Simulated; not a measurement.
# Cu2N2, PBEsol +U: a self-consistent calculation at fixed positions

Program: an electronic-structure code (development build), plane waves with its own PAW datasets. The cell is a known structure type with other elements put in, at an estimated volume. It was generated, and needn't be a real material.

## Input

Lengths are in Å, energies in eV and positions fractional. Keys for the starting density, mixing and convergence are left out.

```yaml
crystal:
  lattice:
    - [4.13366679, 2.0668334, 2.0668334]
    - [2.0668334, 4.13366679, 2.0668334]
    - [2.0668334, 2.0668334, 4.13366679]
  atoms:
    - { symbol: Cu, position: [0.0, 0.0, 0.0], spin: 2.0 }
    - { symbol: Cu, position: [0.5, 0.5, 0.5], spin: 2.0 }
    - { symbol: "N", position: [0.25, 0.25, 0.25] }
    - { symbol: "N", position: [0.75, 0.75, 0.75] }
kpoints:
  mp_grid: { grid: [7, 7, 7], shift: [0.5, 0.5, 0.5] }
magnetization:
  spin_polarized: true
scf:
  occupations: { method: gaussian, width: 0.0143 }
hamiltonian:
  pseudopotentials: { kind: paw }
  xc: pbesol
  hubbard:
    projectors: all-electron-ortho-atomic
    sites: [{ species: Cu, l: d, u_eff: 2.79 }]
basis:
  ecutwfc: 420
```

## Result

- Free energy: -13929.3330 eV per cell, -3482.3333 eV per atom (its zero depends on the PAW datasets)
- Energy extrapolated to zero smearing: -13929.3328 eV per cell
- Valence electrons: 48
- k-points at the start of the run: 44
- Spin: collinear
- Total spin moment of the cell: about 0.1 μB

Electrons near each atom are the smooth valence density's integral over a sphere (radii in Å: Cu 1.40, N 1.02). The spheres may overlap, only waves up to 11 Å⁻¹ are summed, and the values aren't ionic charges. The spin moments are the program's own, from other spheres that don't overlap.

| Atom | Electrons | Spin moment, μB |
|---|---|---|
| Cu 1 | 19.26 | 0.01 |
| Cu 2 | 19.26 | 0.01 |
| N 3 | 4.74 | 0.03 |
| N 4 | 4.74 | 0.03 |

Long-wave Fourier components of the smooth valence density, as its integral over the cell times exp(-iG·r), in electrons:

| h k l | d, Å | Re | Im |
|---|---|---|---|
| 2 2 2 | 2.387 | 20.4 | 0.00 |
| 0 1 1 | 2.387 | 20.4 | 0.00 |
| 1 0 1 | 2.387 | 20.4 | 0.00 |
| 1 1 0 | 2.387 | 20.4 | 0.00 |
| 1 2 1 | 2.067 | 27.5 | 0.00 |
| 2 1 1 | 2.067 | 27.5 | 0.00 |
| 1 1 2 | 2.067 | 27.5 | 0.00 |
| 2 3 3 | 1.462 | 18.5 | 0.00 |
| 3 3 2 | 1.462 | 18.5 | 0.00 |
| 3 2 3 | 1.462 | 18.5 | 0.00 |
| 1 -1 0 | 1.462 | 18.5 | 0.00 |
| 0 1 -1 | 1.462 | 18.5 | 0.00 |
| 1 0 -1 | 1.462 | 18.5 | 0.00 |
| 3 4 3 | 1.246 | 12.2 | 0.00 |

This state isn't known to be the ground state.
